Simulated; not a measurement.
# SbH4, HSE06: a self-consistent calculation at fixed positions

Program: an electronic-structure code (development build), plane waves with its own PAW datasets. The system is an isolated atom, molecule or cluster in a periodic box.

## Input

Lengths are in Å, energies in eV and positions fractional. Keys for the starting density, mixing and convergence are left out.

```yaml
crystal:
  lattice:
    - [10.148758, 0.0, 0.0]
    - [0.0, 10.148758, 0.0]
    - [0.0, 0.0, 10.148758]
  atoms:
    - { symbol: Sb, position: [0.5, 0.5, 0.5] }
    - { symbol: H, position: [0.59719584, 0.59719584, 0.59719584] }
    - { symbol: H, position: [0.59719584, 0.40280416, 0.40280416] }
    - { symbol: H, position: [0.40280416, 0.59719584, 0.40280416] }
    - { symbol: H, position: [0.40280416, 0.40280416, 0.59719584] }
kpoints:
  mp_grid: { grid: [1, 1, 1], shift: [0, 0, 0] }
magnetization:
  spin_polarized: true
scf:
  occupations: { method: fermi_dirac }
hamiltonian:
  pseudopotentials: { kind: paw }
  xc: hse06
basis:
  ecutwfc: 420
```

## Result

- Free energy: -6548.1011 eV per cell, -1309.6202 eV per atom (its zero depends on the PAW datasets)
- Valence electrons: 19
- k-points at the start of the run: 1
- Spin: collinear
- Total spin moment of the cell: about -1.0 μB

Electrons near each atom are the smooth valence density's integral over a sphere (radii in Å: Sb 1.40, H 0.66). The spheres may overlap, only waves up to 11 Å⁻¹ are summed, and the values aren't ionic charges. The spin moments are the program's own, from other spheres that don't overlap.

| Atom | Electrons | Spin moment, μB |
|---|---|---|
| Sb 1 | 13.42 | -0.04 |
| H 2 | 0.65 | -0.07 |
| H 3 | 0.65 | -0.07 |
| H 4 | 0.65 | -0.07 |
| H 5 | 0.65 | -0.07 |

Long-wave Fourier components of the smooth valence density, as its integral over the cell times exp(-iG·r), in electrons:

| h k l | d, Å | Re | Im |
|---|---|---|---|
| 0 0 1 | 10.149 | -17.1 | 0.00 |
| 0 1 0 | 10.149 | -17.1 | 0.00 |
| 1 0 0 | 10.149 | -17.1 | 0.00 |
| 0 1 1 | 7.176 | 15.7 | 0.00 |
| 0 1 -1 | 7.176 | 15.7 | 0.00 |
| 1 0 1 | 7.176 | 15.7 | 0.00 |
| 1 0 -1 | 7.176 | 15.7 | 0.00 |
| 1 1 0 | 7.176 | 15.7 | 0.00 |
| 1 -1 0 | 7.176 | 15.7 | 0.00 |
| 1 1 1 | 5.859 | -14.5 | -0.80 |
| 1 1 -1 | 5.859 | -14.5 | 0.80 |
| 1 -1 1 | 5.859 | -14.5 | 0.80 |
| 1 -1 -1 | 5.859 | -14.5 | -0.80 |
| 0 0 2 | 5.074 | 13.1 | 0.00 |

This state isn't known to be the ground state.
